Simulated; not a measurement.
# Cu2F2, PBE: a self-consistent calculation at fixed positions

Program: an electronic-structure code (development build), plane waves with its own PAW datasets. The cell is a known structure type with other elements put in, at an estimated volume. It was generated, and needn't be a real material.

## Input

Lengths are in Å, energies in eV and positions fractional. Keys for the starting density, mixing and convergence are left out.

```yaml
crystal:
  lattice:
    - [2.41704536, 1.78751574, 0.0]
    - [2.41704536, -1.78751574, 0.0]
    - [0.82553447, 0.0, -5.2331898]
  atoms:
    - { symbol: Cu, position: [0.5, 0.0, 0.0], spin: 1, spin_axis: [1.0, 0.0, 0.0] }
    - { symbol: Cu, position: [0.0, 0.5, 0.5], spin: 1, spin_axis: [1.0, 0.0, 0.0] }
    - { symbol: F, position: [0.4521, 0.5479, 0.75] }
    - { symbol: F, position: [0.5479, 0.4521, 0.25] }
kpoints:
  mp_grid: { grid: [6, 6, 4], shift: [0.0, 0.0, 0.0] }
magnetization:
  noncollinear: true
  spin_orbit: false
  spin_spiral: { q: [0.418, -0.355, 0.018] }
scf:
  occupations: { method: methfessel_paxton, width: 0.0321 }
hamiltonian:
  pseudopotentials: { kind: paw }
  xc: pbe
basis:
  ecutwfc: 420
```

## Result

- Free energy: -14864.3575 eV per cell, -3716.0894 eV per atom (its zero depends on the PAW datasets)
- Energy extrapolated to zero smearing: -14864.3575 eV per cell
- Valence electrons: 52
- k-points at the start of the run: 76
- Spin: spinor wavefunctions

Electrons near each atom are the smooth valence density's integral over a sphere (radii in Å: Cu 1.40, F 0.96). The spheres may overlap, only waves up to 11 Å⁻¹ are summed, and the values aren't ionic charges. The spin moments are the program's own, under a smooth weight round each atom that overlaps its neighbours', so an atom can show some of a neighbour's spin and they needn't add up to the total. Each is in the spiral's frame at its atom.

| Atom | Electrons | Spin moment (x, y, z), μB |
|---|---|---|
| Cu 1 | 18.74 | 0.03, 0.00, 0.00 |
| Cu 2 | 18.74 | 0.02, 0.00, 0.00 |
| F 3 | 6.75 | 0.00, 0.00, 0.00 |
| F 4 | 6.75 | 0.00, 0.00, 0.00 |

Long-wave Fourier components of the smooth valence density, as its integral over the cell times exp(-iG·r), in electrons:

| h k l | d, Å | Re | Im |
|---|---|---|---|
| 0 1 0 | 2.862 | -10.0 | 0.00 |
| 1 0 0 | 2.862 | -10.0 | 0.00 |
| 0 0 2 | 2.617 | 17.3 | 0.00 |
| 0 1 1 | 2.616 | 24.3 | 0.00 |
| 1 0 1 | 2.616 | -24.3 | 0.00 |
| 0 1 -1 | 2.418 | 29.0 | 0.00 |
| 1 0 -1 | 2.418 | -29.0 | 0.00 |
| 1 1 0 | 2.388 | -16.6 | 0.00 |
| 0 1 2 | 2.028 | 7.70 | 0.00 |
| 1 0 2 | 2.028 | 7.69 | 0.00 |
| 1 1 2 | 1.919 | -29.8 | 0.00 |
| 0 1 -2 | 1.847 | 6.98 | 0.00 |
| 1 0 -2 | 1.847 | 6.98 | 0.00 |
| 1 -1 0 | 1.788 | -15.2 | 0.00 |

This state isn't known to be the ground state.
